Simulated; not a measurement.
# Pd4Gd2Sn2, PBE: a self-consistent calculation at fixed positions

Program: an electronic-structure code (development build), plane waves with its own PAW datasets. The cell is a known structure type with other elements put in, at an estimated volume. It was generated, and needn't be a real material.

## Input

Lengths are in Å, energies in eV and positions fractional. Keys for the starting density, mixing and convergence are left out.

```yaml
crystal:
  lattice:
    - [2.271189, 3.933813, 0.0]
    - [-2.271189, 3.933813, 0.0]
    - [0.0, 0.0, 9.087762]
  atoms:
    - { symbol: Pd, position: [0.3333, 0.3334, 0.586] }
    - { symbol: Pd, position: [0.6666, 0.6667, 0.086] }
    - { symbol: Pd, position: [0.3333, 0.3334, 0.914] }
    - { symbol: Pd, position: [0.6667, 0.6667, 0.414] }
    - { symbol: Gd, position: [0.3333, 0.3334, 0.25] }
    - { symbol: Gd, position: [0.6666, 0.6667, 0.75] }
    - { symbol: Sn, position: [0.0, 0.0, 0.0] }
    - { symbol: Sn, position: [0.0, 0.0, 0.5] }
kpoints:
  mp_grid: { grid: [5, 5, 2], shift: [0.0, 0.0, 0.5] }
magnetization:
  spin_polarized: false
scf:
  occupations: { method: fermi_dirac }
  lower_state_search: "off"
hamiltonian:
  pseudopotentials: { kind: paw }
  xc: pbe
basis:
  ecutwfc: 420
```

## Result

- Free energy: -58596.6204 eV per cell, -7324.5775 eV per atom (its zero depends on the PAW datasets)
- Energy extrapolated to zero smearing: -58595.7224 eV per cell
- Valence electrons: 136
- k-points at the start of the run: 25
- Spin: not polarised

Electrons near each atom are the smooth valence density's integral over a sphere (radii in Å: Pd 1.40, Gd 1.40, Sn 1.40). The spheres may overlap, only waves up to 11 Å⁻¹ are summed, and the values aren't ionic charges.

| Atom | Electrons |
|---|---|
| Pd 1 | 17.38 |
| Pd 2 | 17.38 |
| Pd 3 | 17.38 |
| Pd 4 | 17.38 |
| Gd 5 | 15.86 |
| Gd 6 | 15.86 |
| Sn 7 | 12.39 |
| Sn 8 | 12.39 |

Long-wave Fourier components of the smooth valence density, as the integral over the cell of the density times exp(-iG·r), in electrons:

| h k l | d, Å | Re | Im |
|---|---|---|---|
| 0 0 2 | 4.544 | 21.7 | 0.00 |
| 0 1 0 | 3.934 | -20.7 | 0.01 |
| 1 0 0 | 3.934 | -20.7 | -0.01 |
| 1 1 0 | 3.934 | -20.7 | 0.00 |
| 0 1 1 | 3.610 | 2.67 | 0.00 |
| 0 1 -1 | 3.610 | -2.67 | 0.00 |
| 1 0 1 | 3.610 | 2.67 | -0.01 |
| 1 0 -1 | 3.610 | -2.68 | 0.00 |
| 1 1 1 | 3.610 | -2.66 | 0.00 |
| 1 1 -1 | 3.610 | 2.68 | -0.01 |
| 0 1 2 | 2.974 | 15.7 | 0.00 |
| 0 1 -2 | 2.974 | 15.7 | 0.00 |
| 1 0 2 | 2.974 | 15.7 | 0.01 |
| 1 0 -2 | 2.974 | 15.7 | 0.00 |

This state isn't known to be the ground state. Spin polarisation was switched off, and a magnetic state may lie much lower.
